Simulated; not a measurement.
# Cu2F4, a composed functional: a self-consistent calculation at fixed positions

Program: an electronic-structure code (development build), plane waves with its own PAW datasets. The cell is strained, with displaced atoms. It was generated, and needn't be a real material.

## Input

Lengths are in Å, energies in eV and positions fractional. Keys for the starting density, mixing and convergence are left out.

```yaml
crystal:
  lattice:
    - [4.578336, -0.00569, -0.046089]
    - [-0.005628, 4.493607, 0.012461]
    - [-0.417751, 0.009529, 3.286132]
  atoms:
    - { symbol: Cu, position: [0.004536, 0.002741, 0.002445], spin: 1.0 }
    - { symbol: Cu, position: [0.514677, 0.518105, 0.490334], spin: -1.0 }
    - { symbol: F, position: [0.311382, 0.313728, 0.034047] }
    - { symbol: F, position: [0.208362, 0.804841, 0.439429] }
    - { symbol: F, position: [0.677603, 0.722666, 0.934889] }
    - { symbol: F, position: [0.806675, 0.186508, 0.549069] }
kpoints:
  mp_grid: { grid: [4, 4, 6], shift: [0, 0, 0] }
magnetization:
  spin_polarized: true
scf:
  occupations: { method: fermi_dirac, width: 0.1063 }
hamiltonian:
  pseudopotentials: { kind: paw }
  xc: { exchange: pbesol, correlation: pbesol, exx: { coeff: 0.116 } }
basis:
  ecutwfc: 420
```

## Result

- Free energy: -16390.3569 eV per cell, -2731.7262 eV per atom (its zero depends on the PAW datasets)
- Energy extrapolated to zero smearing: -16390.3569 eV per cell
- Valence electrons: 66
- k-points at the start of the run: 52
- Spin: collinear
- Total spin moment of the cell: about 0.0 μB

Electrons near each atom are the smooth valence density's integral over a sphere (radii in Å: Cu 1.40, F 0.96). The spheres may overlap, only waves up to 11 Å⁻¹ are summed, and the values aren't ionic charges. The spin moments are the program's own, from other spheres that don't overlap.

| Atom | Electrons | Spin moment, μB |
|---|---|---|
| Cu 1 | 19.06 | 0.73 |
| Cu 2 | 19.06 | -0.73 |
| F 3 | 6.72 | 0.00 |
| F 4 | 6.75 | 0.00 |
| F 5 | 6.76 | 0.00 |
| F 6 | 6.74 | 0.01 |

Long-wave Fourier components of the smooth valence density, as its integral over the cell times exp(-iG·r), in electrons:

| h k l | d, Å | Re | Im |
|---|---|---|---|
| 1 0 0 | 4.536 | -1.26 | 0.66 |
| 0 1 0 | 4.494 | 1.15 | 2.09 |
| 0 0 1 | 3.282 | 0.10 | -0.46 |
| 1 -1 0 | 3.195 | 31.8 | 2.47 |
| 1 1 0 | 3.189 | 31.8 | -3.22 |
| 1 0 -1 | 2.849 | 27.1 | -2.28 |
| 0 1 1 | 2.657 | 21.2 | -1.08 |
| 0 1 -1 | 2.643 | 20.5 | -2.37 |
| 1 0 1 | 2.502 | 14.0 | -1.79 |
| 1 -1 -1 | 2.413 | 18.2 | 0.04 |
| 1 1 -1 | 2.400 | -16.7 | 5.02 |
| 2 0 0 | 2.268 | 11.4 | -2.72 |
| 0 2 0 | 2.247 | 10.6 | -1.89 |
| 1 1 1 | 2.189 | -12.9 | 0.81 |

This state isn't known to be the ground state.
